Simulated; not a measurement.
# Ge8Li4Ca4, PBE: a self-consistent calculation at fixed positions

Program: an electronic-structure code (development build), plane waves with its own PAW datasets. The cell matches entry 7222879 of the Crystallography Open Database, at 1.048 times its volume per atom.

## Input

Lengths are in Å, energies in eV and positions fractional. Keys for the starting density, mixing and convergence are left out.

```yaml
crystal:
  lattice:
    - [8.197192, 0.0, 0.0]
    - [0.0, 3.991941, 0.0]
    - [0.0, 0.0, 10.939747]
  atoms:
    - { symbol: Ge, position: [0.66, 0.25, 0.677] }
    - { symbol: Ge, position: [0.84, 0.75, 0.177] }
    - { symbol: Ge, position: [0.16, 0.25, 0.823] }
    - { symbol: Ge, position: [0.34, 0.75, 0.323] }
    - { symbol: Li, position: [0.995, 0.25, 0.617] }
    - { symbol: Li, position: [0.505, 0.75, 0.117] }
    - { symbol: Li, position: [0.495, 0.25, 0.883] }
    - { symbol: Li, position: [0.005, 0.75, 0.383] }
    - { symbol: Ge, position: [0.227, 0.25, 0.437] }
    - { symbol: Ge, position: [0.273, 0.75, 0.937] }
    - { symbol: Ge, position: [0.727, 0.25, 0.063] }
    - { symbol: Ge, position: [0.773, 0.75, 0.563] }
    - { symbol: Ca, position: [0.135, 0.25, 0.135] }
    - { symbol: Ca, position: [0.365, 0.75, 0.635] }
    - { symbol: Ca, position: [0.635, 0.25, 0.365] }
    - { symbol: Ca, position: [0.865, 0.75, 0.865] }
kpoints:
  mp_grid: { grid: [3, 5, 2], shift: [0.0, 0.5, 0.5] }
magnetization:
  spin_polarized: false
scf:
  occupations: { method: fermi_dirac }
  lower_state_search: "off"
hamiltonian:
  pseudopotentials: { kind: paw }
  xc: pbe
basis:
  ecutwfc: 420
```

## Result

- Free energy: -42454.3995 eV per cell, -2653.4000 eV per atom (its zero depends on the PAW datasets)
- Energy extrapolated to zero smearing: -42454.3061 eV per cell
- Valence electrons: 164
- k-points at the start of the run: 6
- Spin: not polarised

Electrons near each atom are the smooth valence density's integral over a sphere (radii in Å: Ge 1.40, Li 1.40, Ca 1.40). The spheres may overlap, only waves up to 11 Å⁻¹ are summed, and the values aren't ionic charges.

| Atom | Electrons |
|---|---|
| Ge 1 | 12.95 |
| Ge 2 | 12.95 |
| Ge 3 | 12.95 |
| Ge 4 | 12.95 |
| Li 5 | 2.73 |
| Li 6 | 2.73 |
| Li 7 | 2.73 |
| Li 8 | 2.73 |
| Ge 9 | 12.94 |
| Ge 10 | 12.94 |
| Ge 11 | 12.94 |
| Ge 12 | 12.94 |
| Ca 13 | 8.40 |
| Ca 14 | 8.40 |
| Ca 15 | 8.40 |
| Ca 16 | 8.40 |

Long-wave Fourier components of the smooth valence density, as its integral over the cell times exp(-iG·r), in electrons:

| h k l | d, Å | Re | Im |
|---|---|---|---|
| 1 0 1 | 6.560 | 12.5 | 0.00 |
| 1 0 -1 | 6.560 | 12.5 | 0.00 |
| 0 0 2 | 5.470 | 1.68 | 0.00 |
| 1 0 2 | 4.550 | 42.6 | 0.00 |
| 1 0 -2 | 4.550 | -42.6 | 0.00 |
| 2 0 0 | 4.099 | -56.9 | 0.00 |
| 2 0 1 | 3.838 | 10.4 | 0.00 |
| 2 0 -1 | 3.838 | -10.4 | 0.00 |
| 0 1 1 | 3.750 | 8.43 | 0.00 |
| 0 1 -1 | 3.750 | -8.43 | 0.00 |
| 1 1 1 | 3.410 | 10.2 | 0.00 |
| 1 1 -1 | 3.410 | 10.2 | 0.00 |
| 1 -1 1 | 3.410 | -10.2 | 0.00 |
| 1 -1 -1 | 3.410 | -10.2 | 0.00 |

This state isn't known to be the ground state.
